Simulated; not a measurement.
# Sr2I8La2, r2SCAN: a self-consistent calculation at fixed positions

Program: an electronic-structure code (development build), plane waves with its own PAW datasets. The cell matches entry 1534521 of the Crystallography Open Database, at 1.004 times its volume per atom.

## Input

Lengths are in Å, energies in eV and positions fractional. Keys for the starting density, mixing and convergence are left out.

```yaml
crystal:
  lattice:
    - [-4.54614989, 7.43669811, 4.23732563]
    - [2.88764404, -7.43669811, 4.23732563]
    - [4.54614989, 7.43669811, -4.23732563]
  atoms:
    - { symbol: Sr, position: [0.63589, 0.25, 0.88589] }
    - { symbol: Sr, position: [0.36411, 0.75, 0.11411] }
    - { symbol: I, position: [0.2411, 0.87417, 0.50651] }
    - { symbol: I, position: [0.63234, 0.62583, 0.86693] }
    - { symbol: I, position: [0.7589, 0.12583, 0.49349] }
    - { symbol: I, position: [0.36766, 0.37417, 0.13307] }
    - { symbol: I, position: [0.29881, 0.65317, 0.70834] }
    - { symbol: I, position: [0.05517, 0.84683, 0.14564] }
    - { symbol: I, position: [0.70119, 0.34683, 0.29166] }
    - { symbol: I, position: [0.94483, 0.15317, 0.85436] }
    - { symbol: La, position: [0.99924, 0.75, 0.74924] }
    - { symbol: La, position: [0.00076, 0.25, 0.25076] }
kpoints:
  mp_grid: { grid: [3, 4, 3], shift: [0.0, 0.5, 0.0] }
magnetization:
  spin_polarized: false
scf:
  occupations: { method: fermi_dirac }
  lower_state_search: "off"
hamiltonian:
  pseudopotentials: { kind: paw }
  xc: r2scan
basis:
  ecutwfc: 500
```

## Result

- Free energy: -79885.3414 eV per cell, -6657.1118 eV per atom (its zero depends on the PAW datasets)
- Energy extrapolated to zero smearing: -79885.3131 eV per cell
- Valence electrons: 178
- k-points at the start of the run: 18
- Spin: not polarised

Electrons near each atom are the smooth valence density's integral over a sphere (radii in Å: Sr 1.40, I 1.40, La 1.40). The spheres may overlap, only waves up to 11 Å⁻¹ are summed, and the values aren't ionic charges.

| Atom | Electrons |
|---|---|
| Sr 1 | 7.93 |
| Sr 2 | 7.93 |
| I 3 | 15.17 |
| I 4 | 15.17 |
| I 5 | 15.17 |
| I 6 | 15.17 |
| I 7 | 15.16 |
| I 8 | 15.16 |
| I 9 | 15.16 |
| I 10 | 15.16 |
| La 11 | 8.20 |
| La 12 | 8.20 |

Long-wave Fourier components of the smooth valence density, as its integral over the cell times exp(-iG·r), in electrons:

| h k l | d, Å | Re | Im |
|---|---|---|---|
| 1 -1 1 | 7.437 | 21.4 | 0.00 |
| 0 1 -1 | 7.363 | 7.67 | 0.00 |
| 1 0 0 | 7.363 | 7.67 | 0.00 |
| 1 -1 0 | 6.550 | -12.5 | 0.00 |
| 0 0 1 | 6.550 | 12.5 | 0.00 |
| 2 -1 0 | 4.736 | -1.90 | 0.00 |
| 0 1 -2 | 4.736 | 1.90 | 0.00 |
| 1 -2 2 | 4.279 | -19.7 | 0.00 |
| 2 -1 1 | 4.279 | -19.7 | 0.00 |
| 1 1 -1 | 4.237 | -12.8 | 0.00 |
| 1 0 1 | 4.188 | -5.02 | 0.00 |
| 1 -2 1 | 4.188 | 5.02 | 0.00 |
| 2 -2 1 | 4.101 | 15.1 | 0.00 |
| 1 -1 2 | 4.101 | -15.1 | 0.00 |

This state isn't known to be the ground state.
